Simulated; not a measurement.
# YGa4Ti2Ge2ErNi2, r2SCAN: a self-consistent calculation at fixed positions

Program: an electronic-structure code (development build), plane waves with its own PAW datasets. The cell is a stack of two films. It was generated, and needn't be a real material.

## Input

Lengths are in Å, energies in eV and positions fractional. Keys for the starting density, mixing and convergence are left out.

```yaml
crystal:
  lattice:
    - [5.842249, -0.106408, 0.02177]
    - [-0.618641, -5.464595, -0.011736]
    - [0.029277, 0.012085, 7.620745]
  atoms:
    - { symbol: "Y", position: [0.407158, 0.183074, 0.275697] }
    - { symbol: Ga, position: [0.881539, 0.290883, 0.434335] }
    - { symbol: Ga, position: [0.286149, 0.691037, 0.436584] }
    - { symbol: Ga, position: [0.927768, 0.055174, 0.108285] }
    - { symbol: Ga, position: [0.528807, 0.675456, 0.105733] }
    - { symbol: Ti, position: [0.001367, 0.580637, 0.138019] }
    - { symbol: Ti, position: [0.808205, 0.778668, 0.406742] }
    - { symbol: Ge, position: [0.344527, 0.818542, 0.685131] }
    - { symbol: Ge, position: [0.341906, 0.428523, 0.855616] }
    - { symbol: Er, position: [0.841419, 0.629684, 0.773696] }
    - { symbol: Ni, position: [0.589258, 0.128721, 0.770493] }
    - { symbol: Ni, position: [0.089536, 0.125658, 0.766956] }
kpoints:
  mp_grid: { grid: [3, 4, 3], shift: [0.5, 0.0, 0.5] }
magnetization:
  spin_polarized: false
scf:
  occupations: { method: fermi_dirac, width: 0.0353 }
  lower_state_search: standard
hamiltonian:
  pseudopotentials: { kind: paw }
  xc: r2scan
basis:
  ecutwfc: 500
```

## Result

- Free energy: -56421.9760 eV per cell, -4701.8313 eV per atom (its zero depends on the PAW datasets)
- Energy extrapolated to zero smearing: -56421.9176 eV per cell
- Valence electrons: 173
- k-points at the start of the run: 19
- Spin: not polarised

Electrons near each atom are the smooth valence density's integral over a sphere (radii in Å: Y 1.40, Ga 1.40, Ti 1.40, Ge 1.40, Er 1.40, Ni 1.38). The spheres may overlap, only waves up to 11 Å⁻¹ are summed, and the values aren't ionic charges.

| Atom | Electrons |
|---|---|
| Y 1 | 8.75 |
| Ga 2 | 11.99 |
| Ga 3 | 12.47 |
| Ga 4 | 11.97 |
| Ga 5 | 12.05 |
| Ti 6 | 10.75 |
| Ti 7 | 10.73 |
| Ge 8 | 13.54 |
| Ge 9 | 13.21 |
| Er 10 | 20.05 |
| Ni 11 | 17.51 |
| Ni 12 | 17.51 |

Long-wave Fourier components of the smooth valence density, as its integral over the cell times exp(-iG·r), in electrons:

| h k l | d, Å | Re | Im |
|---|---|---|---|
| 0 0 1 | 7.620 | 3.01 | 27.9 |
| 1 0 0 | 5.817 | 8.38 | 3.86 |
| 0 1 0 | 5.475 | -1.05 | 9.14 |
| 1 0 1 | 4.640 | 3.83 | -4.34 |
| 1 0 -1 | 4.608 | -7.45 | 7.94 |
| 0 1 -1 | 4.454 | -13.7 | -14.2 |
| 0 1 1 | 4.439 | 4.81 | 1.04 |
| 1 -1 0 | 4.189 | 0.86 | 5.29 |
| 1 1 0 | 3.811 | -1.25 | -5.57 |
| 0 0 2 | 3.810 | -41.1 | 11.0 |
| 1 -1 1 | 3.683 | 37.8 | 1.65 |
| 1 -1 -1 | 3.659 | 10.5 | 1.76 |
| 1 1 1 | 3.412 | -1.77 | 0.02 |
| 1 1 -1 | 3.406 | -8.31 | 16.7 |

This state isn't known to be the ground state.
